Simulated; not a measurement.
# C2Hg2I2O2Cl2, r2SCAN: a self-consistent calculation at fixed positions

Program: an electronic-structure code (development build), plane waves with its own PAW datasets. The cell is a stack of two films. It was generated, and needn't be a real material.

## Input

Lengths are in Å, energies in eV and positions fractional. Keys for the starting density, mixing and convergence are left out.

```yaml
crystal:
  lattice:
    - [3.398597, 0.002287, 0.000832]
    - [-0.002445, -3.636225, 0.000117]
    - [0.003553, -0.000467, 14.535403]
  atoms:
    - { symbol: C, position: [0.316981, 0.761021, 0.068513] }
    - { symbol: C, position: [0.821521, 0.716214, 0.215159] }
    - { symbol: Hg, position: [0.772215, 0.286139, 0.119289] }
    - { symbol: Hg, position: [0.304143, 0.22759, 0.286442] }
    - { symbol: I, position: [0.144037, 0.9795, 0.580107] }
    - { symbol: I, position: [0.684595, 0.52909, 0.42006] }
    - { symbol: O, position: [0.673396, 0.912258, 0.465515] }
    - { symbol: O, position: [0.166671, 0.494411, 0.510625] }
    - { symbol: Cl, position: [0.759568, 0.965541, 0.702715] }
    - { symbol: Cl, position: [0.199872, 0.486566, 0.915709] }
kpoints:
  mp_grid: { grid: [5, 5, 2], shift: [0.0, 0.5, 0.0] }
magnetization:
  spin_polarized: false
scf:
  occupations: { method: fermi_dirac, width: 0.0283 }
  lower_state_search: "off"
hamiltonian:
  pseudopotentials: { kind: paw }
  xc: r2scan
basis:
  ecutwfc: 500
```

## Result

- Free energy: -46492.5019 eV per cell, -4649.2502 eV per atom (its zero depends on the PAW datasets)
- Energy extrapolated to zero smearing: -46492.4974 eV per cell
- Valence electrons: 108
- k-points at the start of the run: 26
- Spin: not polarised

Electrons near each atom are the smooth valence density's integral over a sphere (radii in Å: C 1.06, Hg 1.40, I 1.40, O 0.95, Cl 1.28). The spheres may overlap, only waves up to 11 Å⁻¹ are summed, and the values aren't ionic charges.

| Atom | Electrons |
|---|---|
| C 1 | 3.06 |
| C 2 | 3.35 |
| Hg 3 | 18.68 |
| Hg 4 | 18.71 |
| I 5 | 15.43 |
| I 6 | 16.72 |
| O 7 | 6.28 |
| O 8 | 5.86 |
| Cl 9 | 6.35 |
| Cl 10 | 6.00 |

Long-wave Fourier components of the smooth valence density, as its integral over the cell times exp(-iG·r), in electrons:

| h k l | d, Å | Re | Im |
|---|---|---|---|
| 0 0 1 | 14.535 | -22.4 | -28.7 |
| 0 0 2 | 7.268 | 8.96 | -10.6 |
| 0 0 3 | 4.845 | -8.05 | -0.45 |
| 0 1 0 | 3.636 | -2.26 | -16.3 |
| 0 0 4 | 3.634 | -6.85 | -3.72 |
| 0 1 1 | 3.528 | -26.0 | 2.25 |
| 0 1 -1 | 3.527 | 12.3 | -21.9 |
| 1 0 0 | 3.399 | 1.47 | 2.49 |
| 1 0 1 | 3.310 | 6.56 | 14.6 |
| 1 0 -1 | 3.309 | -5.63 | -3.79 |
| 0 1 2 | 3.252 | -12.1 | -4.08 |
| 0 1 -2 | 3.252 | -2.19 | 30.3 |
| 1 0 2 | 3.079 | 9.65 | -8.03 |
| 1 0 -2 | 3.078 | -1.10 | 16.8 |

This state isn't known to be the ground state.
